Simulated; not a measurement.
# Ni3Se2Pb2, a composed functional: a self-consistent calculation at fixed positions

Program: an electronic-structure code (development build), plane waves with its own PAW datasets. The cell is strained, with displaced atoms. It was generated, and needn't be a real material.

## Input

Lengths are in Å, energies in eV and positions fractional. Keys for the starting density, mixing and convergence are left out.

```yaml
crystal:
  lattice:
    - [2.760476, 4.888232, 0.003898]
    - [-3.094468, 5.081063, 0.016139]
    - [0.100952, -3.31329, 4.907163]
  atoms:
    - { symbol: Ni, position: [0.010664, 0.002517, 0.51364] }
    - { symbol: Ni, position: [0.489278, 0.992401, 0.502525] }
    - { symbol: Ni, position: [0.008513, 0.47755, 0.504583] }
    - { symbol: Se, position: [0.295216, 0.266257, 0.842321] }
    - { symbol: Se, position: [0.7103, 0.710025, 0.145575] }
    - { symbol: Pb, position: [0.522149, 0.497149, 0.503008] }
    - { symbol: Pb, position: [0.99894, 0.008319, 0.995117] }
kpoints:
  mp_grid: { grid: [4, 4, 4], shift: [0.0, 0.0, 0.0] }
magnetization:
  spin_polarized: false
scf:
  occupations: { method: tetrahedron }
  lower_state_search: "off"
hamiltonian:
  pseudopotentials: { kind: paw }
  xc: { exchange: rpbe, correlation: vwn5 }
basis:
  ecutwfc: 420
```

## Result

- Free energy: -52694.5568 eV per cell, -7527.7938 eV per atom (its zero depends on the PAW datasets)
- Valence electrons: 114
- k-points at the start of the run: 36
- Spin: not polarised

Electrons near each atom are the smooth valence density's integral over a sphere (radii in Å: Ni 1.38, Se 1.40, Pb 1.40). The spheres may overlap, only waves up to 11 Å⁻¹ are summed, and the values aren't ionic charges.

| Atom | Electrons |
|---|---|
| Ni 1 | 17.59 |
| Ni 2 | 17.66 |
| Ni 3 | 17.56 |
| Se 4 | 15.26 |
| Se 5 | 15.09 |
| Pb 6 | 11.99 |
| Pb 7 | 11.92 |

Long-wave Fourier components of the smooth valence density, as its integral over the cell times exp(-iG·r), in electrons:

| h k l | d, Å | Re | Im |
|---|---|---|---|
| 0 0 1 | 4.914 | -32.4 | 3.22 |
| 0 1 0 | 4.907 | 11.4 | -2.84 |
| 1 1 -1 | 4.710 | 11.0 | 4.06 |
| 1 0 0 | 4.648 | 8.90 | -1.34 |
| 0 1 -1 | 4.234 | -19.5 | -0.74 |
| 1 1 0 | 4.132 | -19.1 | -7.36 |
| 1 0 -1 | 4.083 | -20.2 | 1.32 |
| 0 1 1 | 3.013 | 16.5 | 4.09 |
| 1 2 -1 | 2.971 | 22.9 | -0.41 |
| 1 1 -2 | 2.956 | 16.5 | -4.48 |
| 1 0 1 | 2.943 | 14.9 | 3.28 |
| 1 -1 0 | 2.923 | 22.4 | -1.00 |
| 2 1 -1 | 2.806 | 21.4 | -3.01 |
| 0 1 -2 | 2.558 | -4.63 | -0.55 |

This state isn't known to be the ground state.
